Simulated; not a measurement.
# Si2Ca4O8, a composed functional: a self-consistent calculation at fixed positions

Program: an electronic-structure code (development build), plane waves with its own PAW datasets. The cell is disordered. It was generated, and needn't be a real material.

## Input

Lengths are in Å, energies in eV and positions fractional. Keys for the starting density, mixing and convergence are left out.

```yaml
crystal:
  lattice:
    - [5.268768, -0.524445, 0.39645]
    - [-0.735013, 5.758209, -0.561847]
    - [-0.89678, 0.350395, 5.554792]
  atoms:
    - { symbol: Si, position: [0.534816, 0.331504, 0.477182] }
    - { symbol: Si, position: [0.300386, 0.972352, 0.348926] }
    - { symbol: Ca, position: [0.473579, 0.762077, 0.970636] }
    - { symbol: Ca, position: [0.144907, 0.543241, 0.515183] }
    - { symbol: Ca, position: [0.904954, 0.19033, 0.876121] }
    - { symbol: Ca, position: [0.707359, 0.799757, 0.48999] }
    - { symbol: O, position: [0.694245, 0.501342, 0.776541] }
    - { symbol: O, position: [0.283839, 0.085695, 0.702436] }
    - { symbol: O, position: [0.949388, 0.533489, 0.11957] }
    - { symbol: O, position: [0.635711, 0.463824, 0.17236] }
    - { symbol: O, position: [0.195663, 0.258921, 0.229105] }
    - { symbol: O, position: [0.067522, 0.819313, 0.073037] }
    - { symbol: O, position: [0.046878, 0.13258, 0.460992] }
    - { symbol: O, position: [0.300072, 0.097142, 0.027296] }
kpoints:
  mp_grid: { grid: [4, 3, 3], shift: [0.5, 0.5, 0.0] }
magnetization:
  spin_polarized: false
scf:
  occupations: { method: fermi_dirac, width: 0.0367 }
  lower_state_search: "off"
hamiltonian:
  pseudopotentials: { kind: paw }
  xc: { exchange: rpw86, correlation: lyp }
basis:
  ecutwfc: 420
```

## Result

- Free energy: -13219.2174 eV per cell, -944.2298 eV per atom (its zero depends on the PAW datasets)
- Energy extrapolated to zero smearing: -13219.2029 eV per cell
- Valence electrons: 96
- k-points at the start of the run: 18
- Spin: not polarised

Electrons near each atom are the smooth valence density's integral over a sphere (radii in Å: Si 1.40, Ca 1.40, O 0.95). The spheres may overlap, only waves up to 11 Å⁻¹ are summed, and the values aren't ionic charges.

| Atom | Electrons |
|---|---|
| Si 1 | 3.94 |
| Si 2 | 4.43 |
| Ca 3 | 8.69 |
| Ca 4 | 8.82 |
| Ca 5 | 8.64 |
| Ca 6 | 8.83 |
| O 7 | 5.64 |
| O 8 | 5.58 |
| O 9 | 5.56 |
| O 10 | 5.59 |
| O 11 | 5.69 |
| O 12 | 5.60 |
| O 13 | 5.71 |
| O 14 | 5.64 |

Long-wave Fourier components of the smooth valence density, as the integral over the cell of the density times exp(-iG·r), in electrons:

| h k l | d, Å | Re | Im |
|---|---|---|---|
| 0 1 0 | 5.673 | -1.78 | -2.16 |
| 0 0 1 | 5.611 | 4.79 | -3.27 |
| 1 0 0 | 5.144 | 6.76 | -5.83 |
| 1 -1 0 | 4.345 | 8.77 | -4.13 |
| 0 1 -1 | 4.062 | -0.25 | -4.02 |
| 1 0 -1 | 3.987 | 2.81 | 4.05 |
| 0 1 1 | 3.920 | 2.43 | 4.80 |
| 1 0 1 | 3.622 | -7.64 | -3.22 |
| 1 -1 -1 | 3.529 | -3.15 | -5.92 |
| 1 1 0 | 3.434 | -7.17 | -20.9 |
| 1 -1 1 | 3.349 | -9.87 | -11.8 |
| 1 1 -1 | 3.048 | 2.23 | -16.1 |
| 0 2 0 | 2.836 | -0.49 | -9.56 |
| 1 1 1 | 2.824 | 12.7 | -5.99 |

This state isn't known to be the ground state.
